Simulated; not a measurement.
# Pb3Yb, r2SCAN: a self-consistent calculation at fixed positions

Program: an electronic-structure code (development build), plane waves with its own PAW datasets. The cell is strained, with displaced atoms. It was generated, and needn't be a real material.

## Input

Lengths are in Å, energies in eV and positions fractional. Keys for the starting density, mixing and convergence are left out.

```yaml
crystal:
  lattice:
    - [4.794307, 0.006976, -0.008089]
    - [0.006976, 4.763718, -0.017824]
    - [-0.008089, -0.017824, 4.782344]
  atoms:
    - { symbol: Pb, position: [0.013134, 0.482302, 0.510692] }
    - { symbol: Pb, position: [0.476457, 0.988028, 0.493641] }
    - { symbol: Pb, position: [0.499249, 0.478713, 0.993667] }
    - { symbol: Yb, position: [0.995412, 0.038759, 0.026099] }
kpoints:
  mp_grid: { grid: [4, 4, 4], shift: [0.5, 0.0, 0.0] }
magnetization:
  spin_polarized: false
scf:
  occupations: { method: gaussian, width: 0.0367 }
  lower_state_search: standard
hamiltonian:
  pseudopotentials: { kind: paw }
  xc: r2scan
basis:
  ecutwfc: 500
```

## Result

- Free energy: -49569.7658 eV per cell, -12392.4414 eV per atom (its zero depends on the PAW datasets)
- Energy extrapolated to zero smearing: -49569.7652 eV per cell
- Valence electrons: 66
- k-points at the start of the run: 32
- Spin: not polarised

Electrons near each atom are the smooth valence density's integral over a sphere (radii in Å: Pb 1.40, Yb 1.40). The spheres may overlap, only waves up to 11 Å⁻¹ are summed, and the values aren't ionic charges.

| Atom | Electrons |
|---|---|
| Pb 1 | 12.11 |
| Pb 2 | 12.09 |
| Pb 3 | 12.10 |
| Yb 4 | 22.06 |

Long-wave Fourier components of the smooth valence density, as its integral over the cell times exp(-iG·r), in electrons:

| h k l | d, Å | Re | Im |
|---|---|---|---|
| 1 0 0 | 4.794 | 9.57 | -1.92 |
| 0 0 1 | 4.782 | 9.25 | -2.58 |
| 0 1 0 | 4.764 | 9.03 | -6.67 |
| 1 0 -1 | 3.392 | 8.71 | 4.70 |
| 0 1 -1 | 3.388 | 8.93 | -1.01 |
| 1 1 0 | 3.384 | 8.78 | -4.72 |
| 1 0 1 | 3.380 | 8.85 | 0.07 |
| 1 -1 0 | 3.374 | 8.51 | 4.66 |
| 0 1 1 | 3.362 | 7.78 | -9.01 |
| 1 1 -1 | 2.772 | 36.0 | 1.77 |
| 1 -1 1 | 2.761 | 35.7 | 0.09 |
| 1 -1 -1 | 2.753 | 34.4 | 4.83 |
| 1 1 1 | 2.752 | 34.5 | -3.08 |
| 2 0 0 | 2.397 | 30.8 | 1.56 |

This state isn't known to be the ground state.
